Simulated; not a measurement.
# SmGe2Rh2, r2SCAN: a self-consistent calculation at fixed positions

Program: an electronic-structure code (development build), plane waves with its own PAW datasets. The cell is a known structure type with other elements put in, then strained and with its atoms displaced. It was generated, and needn't be a real material.

## Input

Lengths are in Å, energies in eV and positions fractional. Keys for the starting density, mixing and convergence are left out.

```yaml
crystal:
  lattice:
    - [0.047345, 4.236516, 0.034296]
    - [4.189195, 0.047345, -0.00798]
    - [2.127645, 2.101637, -4.980097]
  atoms:
    - { symbol: Sm, position: [0.014603, 0.979888, 0.98618] }
    - { symbol: Ge, position: [0.355397, 0.365433, 0.250649] }
    - { symbol: Ge, position: [0.637396, 0.629103, 0.732813] }
    - { symbol: Rh, position: [0.729703, 0.251329, 0.513007] }
    - { symbol: Rh, position: [0.248489, 0.723224, 0.487081] }
kpoints:
  mp_grid: { grid: [5, 5, 4], shift: [0.0, 0.0, 0.5] }
magnetization:
  spin_polarized: false
scf:
  occupations: { method: gaussian, width: 0.22 }
  lower_state_search: standard
hamiltonian:
  pseudopotentials: { kind: paw }
  xc: r2scan
basis:
  ecutwfc: 500
```

## Result

- Free energy: -29693.8881 eV per cell, -5938.7776 eV per atom (its zero depends on the PAW datasets)
- Energy extrapolated to zero smearing: -29693.8206 eV per cell
- Valence electrons: 78
- k-points at the start of the run: 50
- Spin: not polarised

Electrons near each atom are the smooth valence density's integral over a sphere (radii in Å: Sm 1.40, Ge 1.40, Rh 1.40). The spheres may overlap, only waves up to 11 Å⁻¹ are summed, and the values aren't ionic charges.

| Atom | Electrons |
|---|---|
| Sm 1 | 13.67 |
| Ge 2 | 13.46 |
| Ge 3 | 13.55 |
| Rh 4 | 16.58 |
| Rh 5 | 16.58 |

Long-wave Fourier components of the smooth valence density, as its integral over the cell times exp(-iG·r), in electrons:

| h k l | d, Å | Re | Im |
|---|---|---|---|
| 0 0 1 | 4.993 | -17.5 | 1.02 |
| 1 0 0 | 3.922 | -4.77 | -1.42 |
| 1 0 1 | 3.877 | -6.08 | -1.31 |
| 0 1 1 | 3.868 | -0.51 | 1.56 |
| 0 1 0 | 3.857 | -6.51 | 0.92 |
| 1 1 1 | 3.012 | 6.65 | -0.35 |
| 1 -1 0 | 2.945 | 6.45 | -1.50 |
| 1 0 -1 | 2.638 | 24.6 | -1.59 |
| 0 1 2 | 2.611 | 15.8 | 3.46 |
| 0 1 -1 | 2.601 | 21.3 | -0.17 |
| 1 0 2 | 2.597 | 21.9 | 2.33 |
| 1 1 0 | 2.589 | 23.3 | 2.92 |
| 1 1 2 | 2.569 | 25.7 | 4.28 |
| 1 -1 -1 | 2.553 | 22.8 | -2.29 |

This state isn't known to be the ground state.
